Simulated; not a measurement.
# F6Rb2Ca2, r2SCAN: a self-consistent calculation at fixed positions

Program: an electronic-structure code (development build), plane waves with its own PAW datasets. The cell is strained, with displaced atoms. It was generated, and needn't be a real material.

## Input

Lengths are in Å, energies in eV and positions fractional. Keys for the starting density, mixing and convergence are left out.

```yaml
crystal:
  lattice:
    - [8.932, -0.004836, 6.0e-05]
    - [-0.002418, 4.523745, -0.012902]
    - [3.0e-05, -0.012902, 4.50035]
  atoms:
    - { symbol: F, position: [0.008069, 0.459463, 0.482965] }
    - { symbol: F, position: [0.500043, 0.488719, 0.50919] }
    - { symbol: F, position: [0.263506, 0.020306, 0.478641] }
    - { symbol: F, position: [0.742424, 0.012608, 0.507204] }
    - { symbol: F, position: [0.259606, 0.514532, 0.03026] }
    - { symbol: F, position: [0.748903, 0.499664, 0.993257] }
    - { symbol: Rb, position: [0.99082, 0.016324, 0.021952] }
    - { symbol: Rb, position: [0.485269, 0.990644, 0.005029] }
    - { symbol: Ca, position: [0.247491, 0.499486, 0.49108] }
    - { symbol: Ca, position: [0.750412, 0.516983, 0.50945] }
kpoints:
  mp_grid: { grid: [2, 4, 4], shift: [0.0, 0.5, 0.0] }
magnetization:
  spin_polarized: false
scf:
  occupations: { method: fermi_dirac }
  lower_state_search: "off"
hamiltonian:
  pseudopotentials: { kind: paw }
  xc: r2scan
basis:
  ecutwfc: 500
```

## Result

- Free energy: -15077.3297 eV per cell, -1507.7330 eV per atom (its zero depends on the PAW datasets)
- Energy extrapolated to zero smearing: -15077.3297 eV per cell
- Valence electrons: 80
- k-points at the start of the run: 16
- Spin: not polarised

Electrons near each atom are the smooth valence density's integral over a sphere (radii in Å: F 0.96, Rb 1.40, Ca 1.40). The spheres may overlap, only waves up to 11 Å⁻¹ are summed, and the values aren't ionic charges.

| Atom | Electrons |
|---|---|
| F 1 | 6.75 |
| F 2 | 6.74 |
| F 3 | 6.74 |
| F 4 | 6.73 |
| F 5 | 6.75 |
| F 6 | 6.74 |
| Rb 7 | 7.45 |
| Rb 8 | 7.45 |
| Ca 9 | 8.73 |
| Ca 10 | 8.60 |

Long-wave Fourier components of the smooth valence density, as the integral over the cell of the density times exp(-iG·r), in electrons:

| h k l | d, Å | Re | Im |
|---|---|---|---|
| 1 0 0 | 8.932 | -1.28 | -0.61 |
| 0 1 0 | 4.524 | -15.2 | -2.39 |
| 0 0 1 | 4.500 | -15.4 | -2.86 |
| 2 0 0 | 4.466 | -15.3 | 2.14 |
| 1 -1 0 | 4.037 | 0.13 | 2.17 |
| 1 1 0 | 4.034 | -0.83 | -1.82 |
| 1 0 1 | 4.019 | -3.11 | -1.32 |
| 1 0 -1 | 4.019 | 3.68 | 1.71 |
| 0 1 -1 | 3.200 | 9.45 | 2.93 |
| 0 1 1 | 3.181 | 8.98 | 2.58 |
| 2 -1 0 | 3.180 | 9.58 | 3.87 |
| 2 1 0 | 3.176 | 9.30 | -0.13 |
| 2 0 1 | 3.170 | 9.44 | 2.55 |
| 2 0 -1 | 3.170 | 8.82 | 1.96 |

This state isn't known to be the ground state.
